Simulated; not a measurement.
# YbC2, a composed functional: a self-consistent calculation at fixed positions

Program: an electronic-structure code (development build), plane waves with its own PAW datasets. The cell is a known structure type with other elements put in, at an estimated volume. It was generated, and needn't be a real material.

## Input

Lengths are in Å, energies in eV and positions fractional. Keys for the starting density, mixing and convergence are left out.

```yaml
crystal:
  lattice:
    - [1.64715905, 2.8529629, 0.0]
    - [-1.64715905, 2.8529629, 0.0]
    - [0.0, 0.0, 3.58339009]
  atoms:
    - { symbol: Yb, position: [0.0, 0.0, 0.0], spin: 1.0 }
    - { symbol: C, position: [0.3333, 0.3334, 0.5] }
    - { symbol: C, position: [0.6666, 0.6667, 0.5] }
kpoints:
  mp_grid: { grid: [6, 6, 5], shift: [0, 0, 0] }
magnetization:
  spin_polarized: true
scf:
  occupations: { method: fermi_dirac }
hamiltonian:
  pseudopotentials: { kind: paw }
  xc: { exchange: pbe, correlation: pbe, exx: { coeff: 0.434 } }
basis:
  ecutwfc: 420
```

## Result

- Free energy: -14288.3324 eV per cell, -4762.7775 eV per atom (its zero depends on the PAW datasets)
- Energy extrapolated to zero smearing: -14288.3310 eV per cell
- Valence electrons: 32
- k-points at the start of the run: 39
- Spin: collinear
- Total spin moment of the cell: about 0.8 μB

Electrons near each atom are the smooth valence density's integral over a sphere (radii in Å: Yb 1.40, C 1.06). The spheres may overlap, only waves up to 11 Å⁻¹ are summed, and the values aren't ionic charges. The spin moments are the program's own, from other spheres that don't overlap.

| Atom | Electrons | Spin moment, μB |
|---|---|---|
| Yb 1 | 22.07 | 1.00 |
| C 2 | 3.64 | -0.08 |
| C 3 | 3.64 | -0.08 |

Long-wave Fourier components of the smooth valence density, as its integral over the cell times exp(-iG·r), in electrons:

| h k l | d, Å | Re | Im |
|---|---|---|---|
| 0 0 1 | 3.583 | 12.6 | 0.00 |
| 0 1 0 | 2.853 | 13.5 | 0.00 |
| 1 0 0 | 2.853 | 13.5 | 0.00 |
| 1 1 0 | 2.853 | 13.5 | 0.00 |
| 1 0 1 | 2.232 | 14.5 | 0.00 |
| 1 0 -1 | 2.232 | 14.5 | 0.00 |
| 0 1 1 | 2.232 | 14.5 | 0.00 |
| 0 1 -1 | 2.232 | 14.5 | 0.00 |
| 1 1 1 | 2.232 | 14.5 | 0.00 |
| 1 1 -1 | 2.232 | 14.5 | 0.00 |
| 0 0 2 | 1.792 | 11.5 | 0.00 |
| 1 -1 0 | 1.647 | 10.5 | 0.00 |
| 1 2 0 | 1.647 | 10.5 | 0.00 |
| 2 1 0 | 1.647 | 10.5 | 0.00 |

This state isn't known to be the ground state.
